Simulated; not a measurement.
# Cd2Cr4O8, PBE +U: a self-consistent calculation at fixed positions

Program: an electronic-structure code (development build), plane waves with its own PAW datasets. The cell is a known structure type with other elements put in, at an estimated volume. It was generated, and needn't be a real material.

## Input

Lengths are in Å, energies in eV and positions fractional. Keys for the starting density, mixing and convergence are left out.

```yaml
crystal:
  lattice:
    - [0.0, 4.33306518, 4.33306518]
    - [4.33306518, 0.0, 4.33306518]
    - [4.33306518, 4.33306518, 0.0]
  atoms:
    - { symbol: Cd, position: [0.125, 0.125, 0.125] }
    - { symbol: Cd, position: [0.875, 0.875, 0.875] }
    - { symbol: Cr, position: [0.5, 0.5, 0.5], spin: 3.0 }
    - { symbol: Cr, position: [0.0, 0.5, 0.5], spin: -3.0 }
    - { symbol: Cr, position: [0.5, 0.5, 0.0], spin: 3.0 }
    - { symbol: Cr, position: [0.5, 0.0, 0.5], spin: -3.0 }
    - { symbol: O, position: [0.2611, 0.2611, 0.2611] }
    - { symbol: O, position: [0.2833, 0.7389, 0.7389] }
    - { symbol: O, position: [0.2611, 0.2611, 0.7167] }
    - { symbol: O, position: [0.7389, 0.2833, 0.7389] }
    - { symbol: O, position: [0.7167, 0.2611, 0.2611] }
    - { symbol: O, position: [0.7389, 0.7389, 0.7389] }
    - { symbol: O, position: [0.2611, 0.7167, 0.2611] }
    - { symbol: O, position: [0.7389, 0.7389, 0.2833] }
kpoints:
  mp_grid: { grid: [4, 4, 4], shift: [0.0, 0.0, 0.0] }
magnetization:
  spin_polarized: true
scf:
  occupations: { method: fermi_dirac }
hamiltonian:
  pseudopotentials: { kind: paw }
  xc: pbe
  hubbard:
    projectors: all-electron-ortho-atomic
    sites:
      - { species: Cr, l: d, u_eff: 4.45 }
      - { species: O, l: p, u_eff: 1.5 }
basis:
  ecutwfc: 420
```

## Result

- Free energy: -34548.6593 eV per cell, -2467.7614 eV per atom (its zero depends on the PAW datasets)
- Energy extrapolated to zero smearing: -34548.6593 eV per cell
- Valence electrons: 144
- k-points at the start of the run: 18
- Spin: collinear
- Total spin moment of the cell: about 0.0 μB

Electrons near each atom are the smooth valence density's integral over a sphere (radii in Å: Cd 1.40, Cr 1.40, O 0.95). The spheres may overlap, only waves up to 11 Å⁻¹ are summed, and the values aren't ionic charges. The spin moments are the program's own, from other spheres that don't overlap.

| Atom | Electrons | Spin moment, μB |
|---|---|---|
| Cd 1 | 19.19 | 0.00 |
| Cd 2 | 19.19 | 0.00 |
| Cr 3 | 13.49 | 2.60 |
| Cr 4 | 13.49 | -2.60 |
| Cr 5 | 13.49 | 2.60 |
| Cr 6 | 13.49 | -2.60 |
| O 7 | 5.75 | 0.02 |
| O 8 | 5.75 | -0.02 |
| O 9 | 5.75 | 0.02 |
| O 10 | 5.75 | -0.02 |
| O 11 | 5.75 | -0.02 |
| O 12 | 5.75 | 0.02 |
| O 13 | 5.75 | -0.02 |
| O 14 | 5.75 | 0.02 |

Long-wave Fourier components of the smooth valence density, as its integral over the cell times exp(-iG·r), in electrons:

| h k l | d, Å | Re | Im |
|---|---|---|---|
| 0 0 1 | 5.003 | -3.92 | 0.00 |
| 0 1 0 | 5.003 | -3.92 | 0.00 |
| 1 0 0 | 5.003 | -3.92 | 0.00 |
| 1 1 1 | 5.003 | 3.92 | 0.00 |
| 0 1 -1 | 3.064 | 28.0 | 0.00 |
| 1 0 -1 | 3.064 | 28.0 | 0.00 |
| 1 1 2 | 3.064 | -28.0 | 0.00 |
| 1 2 1 | 3.064 | -28.0 | 0.00 |
| 1 -1 0 | 3.064 | 28.0 | 0.00 |
| 2 1 1 | 3.064 | -28.0 | 0.00 |
| 0 1 2 | 2.613 | -32.9 | 0.00 |
| 0 2 1 | 2.613 | -32.9 | 0.00 |
| 1 0 2 | 2.613 | -32.9 | 0.00 |
| 1 1 -1 | 2.613 | 32.9 | 0.00 |

This state isn't known to be the ground state.
